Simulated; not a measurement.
# O2LuCr, r2SCANh: a self-consistent calculation at fixed positions

Program: an electronic-structure code (development build), plane waves with its own PAW datasets. The cell is a known structure type with other elements put in, at an estimated volume. It was generated, and needn't be a real material.

## Input

Lengths are in Å, energies in eV and positions fractional. Keys for the starting density, mixing and convergence are left out.

```yaml
crystal:
  lattice:
    - [3.205336, 0.0, 0.0]
    - [-1.602668, 2.775902, 0.0]
    - [0.0, -1.850598, 5.315012]
  atoms:
    - { symbol: O, position: [0.2416, 0.4832, 0.7248], spin: 0.0 }
    - { symbol: O, position: [0.7584, 0.5168, 0.2752], spin: 0.0 }
    - { symbol: Lu, position: [0.0, 0.0, 0.0], spin: 0.0 }
    - { symbol: Cr, position: [0.5, 0.0, 0.5], spin: 3.0 }
kpoints:
  mp_grid: { grid: [7, 7, 4], shift: [0, 0, 0] }
magnetization:
  spin_polarized: true
scf:
  occupations: { method: gaussian, width: 0.045 }
hamiltonian:
  pseudopotentials: { kind: paw }
  xc: r2scanh
basis:
  ecutwfc: 500
```

## Result

- Free energy: -19264.0832 eV per cell, -4816.0208 eV per atom (its zero depends on the PAW datasets)
- Energy extrapolated to zero smearing: -19264.0831 eV per cell
- Valence electrons: 51
- k-points at the start of the run: 60
- Spin: collinear
- Total spin moment of the cell: about 3.2 μB

Electrons near each atom are the smooth valence density's integral over a sphere (radii in Å: O 0.95, Lu 1.40, Cr 1.40). The spheres may overlap, only waves up to 11 Å⁻¹ are summed, and the values aren't ionic charges. The spin moments are the program's own, from other spheres that don't overlap.

| Atom | Electrons | Spin moment, μB |
|---|---|---|
| O 1 | 5.74 | 0.02 |
| O 2 | 5.74 | 0.02 |
| Lu 3 | 23.14 | -0.17 |
| Cr 4 | 13.26 | 3.21 |

Long-wave Fourier components of the smooth valence density, as its integral over the cell times exp(-iG·r), in electrons:

| h k l | d, Å | Re | Im |
|---|---|---|---|
| 0 0 1 | 5.315 | 7.91 | 0.00 |
| 0 1 -1 | 2.735 | 7.88 | 0.00 |
| 1 0 0 | 2.735 | 7.81 | 0.00 |
| 1 -1 0 | 2.735 | 7.81 | 0.00 |
| 0 0 2 | 2.658 | 16.8 | 0.00 |
| 0 1 0 | 2.622 | 16.3 | 0.00 |
| 1 0 -1 | 2.622 | 16.3 | 0.00 |
| 1 -1 1 | 2.622 | 16.3 | 0.00 |
| 0 1 -2 | 2.278 | 28.7 | 0.00 |
| 1 0 1 | 2.278 | 28.9 | 0.00 |
| 1 -1 -1 | 2.278 | 28.9 | 0.00 |
| 0 1 1 | 2.094 | 7.71 | 0.00 |
| 1 0 -2 | 2.094 | 7.81 | 0.00 |
| 1 -1 2 | 2.094 | 7.81 | 0.00 |

This state isn't known to be the ground state. A hybrid can settle in a wrong state on a partly filled d or f shell, so these values are doubtful.
